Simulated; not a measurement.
# Gd2O2I2, r2SCANh: a self-consistent calculation at fixed positions

Program: an electronic-structure code (development build), plane waves with its own PAW datasets. The cell is a known structure type with other elements put in, at an estimated volume. It was generated, and needn't be a real material.

## Input

Lengths are in Å, energies in eV and positions fractional. Keys for the starting density, mixing and convergence are left out.

```yaml
crystal:
  lattice:
    - [3.969882, 0.0, 0.0]
    - [0.0, 3.969882, 0.0]
    - [0.0, 0.0, 9.360565]
  atoms:
    - { symbol: Gd, position: [0.0, 0.5, 0.125], spin: 7.0 }
    - { symbol: Gd, position: [0.5, 0.0, 0.875], spin: -7.0 }
    - { symbol: O, position: [0.0, 0.0, 0.0] }
    - { symbol: O, position: [0.5, 0.5, 0.0] }
    - { symbol: I, position: [0.0, 0.5, 0.68] }
    - { symbol: I, position: [0.5, 0.0, 0.32] }
kpoints:
  mp_grid: { grid: [3, 3, 1], shift: [0, 0, 0] }
magnetization:
  spin_polarized: true
scf:
  occupations: { method: fermi_dirac }
hamiltonian:
  pseudopotentials: { kind: paw }
  xc: r2scanh
basis:
  ecutwfc: 500
```

## Result

The hybrid ran on the mesh above. Its free energy and density were then corrected to a 5×5×2 mesh, by adding the change that an r2SCAN run showed between the two meshes.

- Free energy: -34896.4042 eV per cell, -5816.0674 eV per atom (its zero depends on the PAW datasets)
- Valence electrons: 82
- k-points at the start of the run: 3
- Spin: collinear
- Total spin moment of the cell: about 0.0 μB

Electrons near each atom are the smooth valence density's integral over a sphere (radii in Å: Gd 1.40, O 0.95, I 1.40). The spheres may overlap, only waves up to 11 Å⁻¹ are summed, and the values aren't ionic charges. The spin moments are the program's own, from other spheres that don't overlap.

| Atom | Electrons | Spin moment, μB |
|---|---|---|
| Gd 1 | 15.69 | 6.89 |
| Gd 2 | 15.69 | -6.89 |
| O 3 | 5.77 | 0.00 |
| O 4 | 5.77 | 0.00 |
| I 5 | 15.17 | 0.02 |
| I 6 | 15.17 | -0.02 |

Long-wave Fourier components of the smooth valence density, as its integral over the cell times exp(-iG·r), in electrons:

| h k l | d, Å | Re | Im |
|---|---|---|---|
| 0 0 1 | 9.361 | 21.7 | 0.00 |
| 0 0 2 | 4.680 | -6.09 | 0.00 |
| 0 1 1 | 3.655 | 0.00 | -4.45 |
| 0 1 -1 | 3.655 | 0.00 | 4.45 |
| 1 0 1 | 3.655 | 0.00 | 4.45 |
| 1 0 -1 | 3.655 | 0.00 | -4.45 |
| 0 0 3 | 3.120 | 14.4 | 0.00 |
| 0 1 2 | 3.027 | 0.00 | 36.7 |
| 0 1 -2 | 3.027 | 0.00 | -36.7 |
| 1 0 2 | 3.027 | 0.00 | -36.7 |
| 1 0 -2 | 3.027 | 0.00 | 36.7 |
| 1 1 0 | 2.807 | -29.8 | 0.00 |
| 1 -1 0 | 2.807 | -29.8 | 0.00 |
| 1 1 1 | 2.689 | 2.95 | 0.00 |

This state isn't known to be the ground state.
